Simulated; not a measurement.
# Pt4Cr4Fe4, r2SCAN: a self-consistent calculation at fixed positions

Program: an electronic-structure code (development build), plane waves with its own PAW datasets. The cell is a known structure type with other elements put in, then strained and with its atoms displaced. It was generated, and needn't be a real material.

## Input

Lengths are in Å, energies in eV and positions fractional. Keys for the starting density, mixing and convergence are left out.

```yaml
crystal:
  lattice:
    - [5.738838, -0.012396, -0.00501]
    - [-0.012396, 5.727923, 0.02426]
    - [-0.00501, 0.02426, 5.718171]
  atoms:
    - { symbol: Pt, position: [0.999246, 0.021912, 0.000303] }
    - { symbol: Pt, position: [0.483734, 0.997955, 0.521735] }
    - { symbol: Pt, position: [0.508362, 0.483975, 0.992744] }
    - { symbol: Pt, position: [0.021305, 0.507245, 0.513837] }
    - { symbol: Cr, position: [0.380499, 0.371037, 0.356203] }
    - { symbol: Cr, position: [0.129631, 0.658767, 0.869113] }
    - { symbol: Cr, position: [0.890337, 0.136105, 0.603222] }
    - { symbol: Cr, position: [0.63175, 0.870394, 0.123317] }
    - { symbol: Fe, position: [0.644441, 0.625283, 0.610705] }
    - { symbol: Fe, position: [0.89455, 0.363804, 0.116997] }
    - { symbol: Fe, position: [0.113358, 0.878392, 0.360258] }
    - { symbol: Fe, position: [0.371501, 0.127394, 0.893246] }
kpoints:
  mp_grid: { grid: [3, 3, 3], shift: [0.5, 0.0, 0.5] }
magnetization:
  spin_polarized: false
scf:
  occupations: { method: fermi_dirac }
  lower_state_search: "off"
hamiltonian:
  pseudopotentials: { kind: paw }
  xc: r2scan
basis:
  ecutwfc: 500
```

## Result

- Free energy: -81604.6677 eV per cell, -6800.3890 eV per atom (its zero depends on the PAW datasets)
- Energy extrapolated to zero smearing: -81604.2921 eV per cell
- Valence electrons: 192
- k-points at the start of the run: 14
- Spin: not polarised

Electrons near each atom are the smooth valence density's integral over a sphere (radii in Å: Pt 1.40, Cr 1.40, Fe 1.40). The spheres may overlap, only waves up to 11 Å⁻¹ are summed, and the values aren't ionic charges.

| Atom | Electrons |
|---|---|
| Pt 1 | 17.67 |
| Pt 2 | 17.32 |
| Pt 3 | 17.44 |
| Pt 4 | 17.52 |
| Cr 5 | 13.57 |
| Cr 6 | 13.55 |
| Cr 7 | 13.50 |
| Cr 8 | 13.36 |
| Fe 9 | 15.80 |
| Fe 10 | 15.99 |
| Fe 11 | 15.98 |
| Fe 12 | 16.11 |

Long-wave Fourier components of the smooth valence density, as its integral over the cell times exp(-iG·r), in electrons:

| h k l | d, Å | Re | Im |
|---|---|---|---|
| 1 0 0 | 5.739 | 4.00 | -2.84 |
| 0 1 0 | 5.728 | 2.13 | -2.75 |
| 0 0 1 | 5.718 | 1.62 | -0.24 |
| 0 1 1 | 4.064 | -0.12 | -9.24 |
| 1 -1 0 | 4.063 | 2.91 | -6.11 |
| 1 0 -1 | 4.054 | -1.37 | 3.99 |
| 1 0 1 | 4.047 | -1.74 | -5.11 |
| 1 1 0 | 4.045 | 0.41 | -5.82 |
| 0 1 -1 | 4.030 | 4.30 | -7.03 |
| 1 -1 -1 | 3.323 | 13.1 | 1.65 |
| 1 1 1 | 3.310 | 18.6 | -5.03 |
| 1 -1 1 | 3.301 | 18.3 | -3.14 |
| 1 1 -1 | 3.295 | 14.7 | 4.76 |
| 2 0 0 | 2.869 | 43.3 | -1.68 |

This state isn't known to be the ground state.
